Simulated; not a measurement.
# Mo4, r2SCAN: a self-consistent calculation at fixed positions

Program: an electronic-structure code (development build), plane waves with its own PAW datasets. The system is an isolated atom, molecule or cluster in a periodic box.

## Input

Lengths are in Å, energies in eV and positions fractional. Keys for the starting density, mixing and convergence are left out.

```yaml
crystal:
  lattice:
    - [12.605444, 0.0, 0.0]
    - [0.0, 11.73561, 0.0]
    - [0.0, 0.0, 12.480526]
  atoms:
    - { symbol: Mo, position: [0.479426277, 0.47048641, 0.457893049] }
    - { symbol: Mo, position: [0.430457447, 0.375856616, 0.646576884] }
    - { symbol: Mo, position: [0.650079242, 0.401944445, 0.353423116] }
    - { symbol: Mo, position: [0.349920758, 0.624143384, 0.37216194] }
kpoints:
  mp_grid: { grid: [1, 1, 1], shift: [0.0, 0.0, 0.0] }
magnetization:
  spin_polarized: false
scf:
  occupations: { method: gaussian, width: 0.13 }
  lower_state_search: "off"
hamiltonian:
  pseudopotentials: { kind: paw }
  xc: r2scan
basis:
  ecutwfc: 500
```

## Result

- Free energy: -19842.7424 eV per cell, -4960.6856 eV per atom (its zero depends on the PAW datasets)
- Energy extrapolated to zero smearing: -19842.7320 eV per cell
- Valence electrons: 56
- k-points at the start of the run: 1
- Spin: not polarised

Electrons near each atom are the smooth valence density's integral over a sphere (radii in Å: Mo 1.40). The spheres may overlap, only waves up to 11 Å⁻¹ are summed, and the values aren't ionic charges.

| Atom | Electrons |
|---|---|
| Mo 1 | 12.32 |
| Mo 2 | 12.22 |
| Mo 3 | 12.24 |
| Mo 4 | 12.23 |

Long-wave Fourier components of the smooth valence density, as its integral over the cell times exp(-iG·r), in electrons:

| h k l | d, Å | Re | Im |
|---|---|---|---|
| 1 0 0 | 12.605 | -41.4 | -7.41 |
| 0 0 1 | 12.480 | -38.7 | -13.2 |
| 0 1 0 | 11.736 | -43.1 | -10.2 |
| 1 0 1 | 8.869 | 34.1 | 11.5 |
| 1 0 -1 | 8.869 | 24.9 | 0.20 |
| 1 1 0 | 8.589 | 41.5 | 14.0 |
| 1 -1 0 | 8.589 | 23.5 | -5.13 |
| 0 1 1 | 8.550 | 37.6 | 17.0 |
| 0 1 -1 | 8.550 | 23.5 | -4.94 |
| 1 1 1 | 7.076 | -39.4 | -27.4 |
| 1 1 -1 | 7.076 | -19.8 | 7.86 |
| 1 -1 1 | 7.076 | -16.0 | 9.11 |
| 1 -1 -1 | 7.076 | -20.1 | -4.76 |
| 2 0 0 | 6.303 | 12.2 | 12.2 |

This state isn't known to be the ground state.
